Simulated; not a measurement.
# Sb2Ti, r2SCAN0: a self-consistent calculation at fixed positions

Program: an electronic-structure code (development build), plane waves with its own PAW datasets. The cell is a known structure type with other elements put in, at an estimated volume. It was generated, and needn't be a real material.

## Input

Lengths are in Å, energies in eV and positions fractional. Keys for the starting density, mixing and convergence are left out.

```yaml
crystal:
  lattice:
    - [0.0, 3.760753, 0.0]
    - [3.760753, 0.0, 0.0]
    - [1.880377, 1.880377, -4.639773]
  atoms:
    - { symbol: Sb, position: [0.3333, 0.3333, 0.3334] }
    - { symbol: Sb, position: [0.6667, 0.6667, 0.6666] }
    - { symbol: Ti, position: [0.0, 0.0, 0.0] }
kpoints:
  mp_grid: { grid: [3, 3, 2], shift: [0, 0, 0] }
magnetization:
  spin_polarized: false
scf:
  occupations: { method: fermi_dirac, width: 0.1054 }
hamiltonian:
  pseudopotentials: { kind: paw }
  xc: r2scan0
basis:
  ecutwfc: 500
```

## Result

The hybrid ran on the mesh above. Its free energy and density were then corrected to a 5×5×4 mesh, by adding the change that an r2SCAN run showed between the two meshes.

- Free energy: -15501.5116 eV per cell, -5167.1705 eV per atom (its zero depends on the PAW datasets)
- Valence electrons: 42
- k-points at the start of the run: 8
- Spin: not polarised

Electrons near each atom are the smooth valence density's integral over a sphere (radii in Å: Sb 1.40, Ti 1.40). The spheres may overlap, only waves up to 11 Å⁻¹ are summed, and the values aren't ionic charges.

| Atom | Electrons |
|---|---|
| Sb 1 | 13.15 |
| Sb 2 | 13.15 |
| Ti 3 | 10.57 |

Long-wave Fourier components of the smooth valence density, as its integral over the cell times exp(-iG·r), in electrons:

| h k l | d, Å | Re | Im |
|---|---|---|---|
| 0 0 1 | 4.640 | -2.25 | 0.00 |
| 0 1 1 | 3.485 | -1.91 | 0.00 |
| 1 0 1 | 3.485 | -1.91 | 0.00 |
| 0 1 0 | 3.485 | -1.90 | 0.00 |
| 1 0 0 | 3.485 | -1.90 | 0.00 |
| 1 1 1 | 2.659 | 22.3 | 0.00 |
| 1 -1 0 | 2.659 | 22.4 | 0.00 |
| 0 1 2 | 2.389 | 20.1 | 0.00 |
| 0 1 -1 | 2.389 | 20.0 | 0.00 |
| 1 0 2 | 2.389 | 20.1 | 0.00 |
| 1 0 -1 | 2.389 | 20.0 | 0.00 |
| 0 0 2 | 2.320 | -1.37 | 0.00 |
| 1 1 0 | 2.307 | -1.35 | 0.00 |
| 1 1 2 | 2.307 | -1.33 | 0.00 |

This state isn't known to be the ground state.
